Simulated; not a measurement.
# Ti2Sb2, LDA: a self-consistent calculation at fixed positions

Program: an electronic-structure code (development build), plane waves with its own PAW datasets. The cell is a known structure type with other elements put in, at an estimated volume. It was generated, and needn't be a real material.

## Input

Lengths are in Å, energies in eV and positions fractional. Keys for the starting density, mixing and convergence are left out.

```yaml
crystal:
  lattice:
    - [5.66003518, 2.83001759, 2.83001759]
    - [2.83001759, 5.66003518, 2.83001759]
    - [2.83001759, 2.83001759, 5.66003518]
  atoms:
    - { symbol: Ti, position: [0.0, 0.0, 0.0], spin: 1.0 }
    - { symbol: Ti, position: [0.5, 0.5, 0.5], spin: 1.0 }
    - { symbol: Sb, position: [0.25, 0.25, 0.25] }
    - { symbol: Sb, position: [0.75, 0.75, 0.75] }
kpoints:
  mp_grid: { grid: [5, 5, 5], shift: [0.0, 0.0, 0.0] }
magnetization:
  spin_polarized: true
scf:
  occupations: { method: fermi_dirac, width: 0.0102 }
hamiltonian:
  pseudopotentials: { kind: paw }
  xc: lda
basis:
  ecutwfc: 420
```

## Result

- Free energy: -17573.4967 eV per cell, -4393.3742 eV per atom (its zero depends on the PAW datasets)
- Energy extrapolated to zero smearing: -17573.4961 eV per cell
- Valence electrons: 54
- k-points at the start of the run: 19
- Spin: collinear
- Total spin moment of the cell: about 0.7 μB

Electrons near each atom are the smooth valence density's integral over a sphere (radii in Å: Ti 1.40, Sb 1.40). The spheres may overlap, only waves up to 11 Å⁻¹ are summed, and the values aren't ionic charges. The spin moments are the program's own, from other spheres that don't overlap.

| Atom | Electrons | Spin moment, μB |
|---|---|---|
| Ti 1 | 10.78 | 0.28 |
| Ti 2 | 10.78 | 0.28 |
| Sb 3 | 13.32 | -0.01 |
| Sb 4 | 13.32 | -0.01 |

Long-wave Fourier components of the smooth valence density, as the integral over the cell of the density times exp(-iG·r), in electrons:

| h k l | d, Å | Re | Im |
|---|---|---|---|
| 0 1 1 | 3.268 | -3.60 | 0.00 |
| 1 0 1 | 3.268 | -3.60 | 0.00 |
| 1 1 0 | 3.268 | -3.60 | 0.00 |
| 2 2 2 | 3.268 | -3.60 | 0.00 |
| 1 1 2 | 2.830 | 30.7 | 0.00 |
| 1 2 1 | 2.830 | 30.7 | 0.00 |
| 2 1 1 | 2.830 | 30.7 | 0.00 |
| 0 1 -1 | 2.001 | 21.4 | 0.00 |
| 1 0 -1 | 2.001 | 21.4 | 0.00 |
| 1 -1 0 | 2.001 | 21.4 | 0.00 |
| 2 3 3 | 2.001 | 21.4 | 0.00 |
| 3 2 3 | 2.001 | 21.4 | 0.00 |
| 3 3 2 | 2.001 | 21.4 | 0.00 |
| 0 0 2 | 1.707 | -1.69 | 0.00 |

This state isn't known to be the ground state.
